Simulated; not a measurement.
# HoC2, B3LYP5: a self-consistent calculation at fixed positions

Program: an electronic-structure code (development build), plane waves with its own PAW datasets. The cell is a known structure type with other elements put in, at an estimated volume. It was generated, and needn't be a real material.

## Input

Lengths are in Å, energies in eV and positions fractional. Keys for the starting density, mixing and convergence are left out.

```yaml
crystal:
  lattice:
    - [0.0, 2.613265, 2.613265]
    - [2.613265, 0.0, 2.613265]
    - [2.613265, 2.613265, 0.0]
  atoms:
    - { symbol: Ho, position: [0.0, 0.0, 0.0] }
    - { symbol: C, position: [0.25, 0.25, 0.25] }
    - { symbol: C, position: [0.75, 0.75, 0.75] }
kpoints:
  mp_grid: { grid: [4, 4, 4], shift: [0, 0, 0] }
magnetization:
  spin_polarized: false
scf:
  occupations: { method: fermi_dirac }
hamiltonian:
  pseudopotentials: { kind: paw }
  xc: b3lyp5
basis:
  ecutwfc: 420
```

## Result

The hybrid ran on the mesh above. Its free energy and density were then corrected to a 6×6×6 mesh, by adding the change that a BLYP run showed between the two meshes.

- Free energy: -11816.6043 eV per cell, -3938.8681 eV per atom (its zero depends on the PAW datasets)
- Valence electrons: 29
- Spin: not polarised

Electrons near each atom are the smooth valence density's integral over a sphere (radii in Å: Ho 1.40, C 1.06). The spheres may overlap, only waves up to 11 Å⁻¹ are summed, and the values aren't ionic charges.

| Atom | Electrons |
|---|---|
| Ho 1 | 19.62 |
| C 2 | 3.58 |
| C 3 | 3.58 |

Long-wave Fourier components of the smooth valence density, as the integral over the cell of the density times exp(-iG·r), in electrons:

| h k l | d, Å | Re | Im |
|---|---|---|---|
| 0 0 1 | 3.018 | 13.6 | 0.00 |
| 0 1 0 | 3.018 | 13.6 | 0.00 |
| 1 0 0 | 3.018 | 13.6 | 0.00 |
| 1 1 1 | 3.018 | 13.6 | 0.00 |
| 0 1 1 | 2.613 | 8.25 | 0.00 |
| 1 0 1 | 2.613 | 8.25 | 0.00 |
| 1 1 0 | 2.613 | 8.25 | 0.00 |
| 0 1 -1 | 1.848 | 10.2 | 0.00 |
| 1 0 -1 | 1.848 | 10.2 | 0.00 |
| 1 1 2 | 1.848 | 10.2 | 0.00 |
| 1 2 1 | 1.848 | 10.2 | 0.00 |
| 1 -1 0 | 1.848 | 10.2 | 0.00 |
| 2 1 1 | 1.848 | 10.2 | 0.00 |
| 0 1 2 | 1.576 | 6.46 | 0.00 |

A later search on this cell and these settings reached a lower state, so the state above isn't the ground state. Spin polarisation was switched off, and a magnetic state may lie much lower.
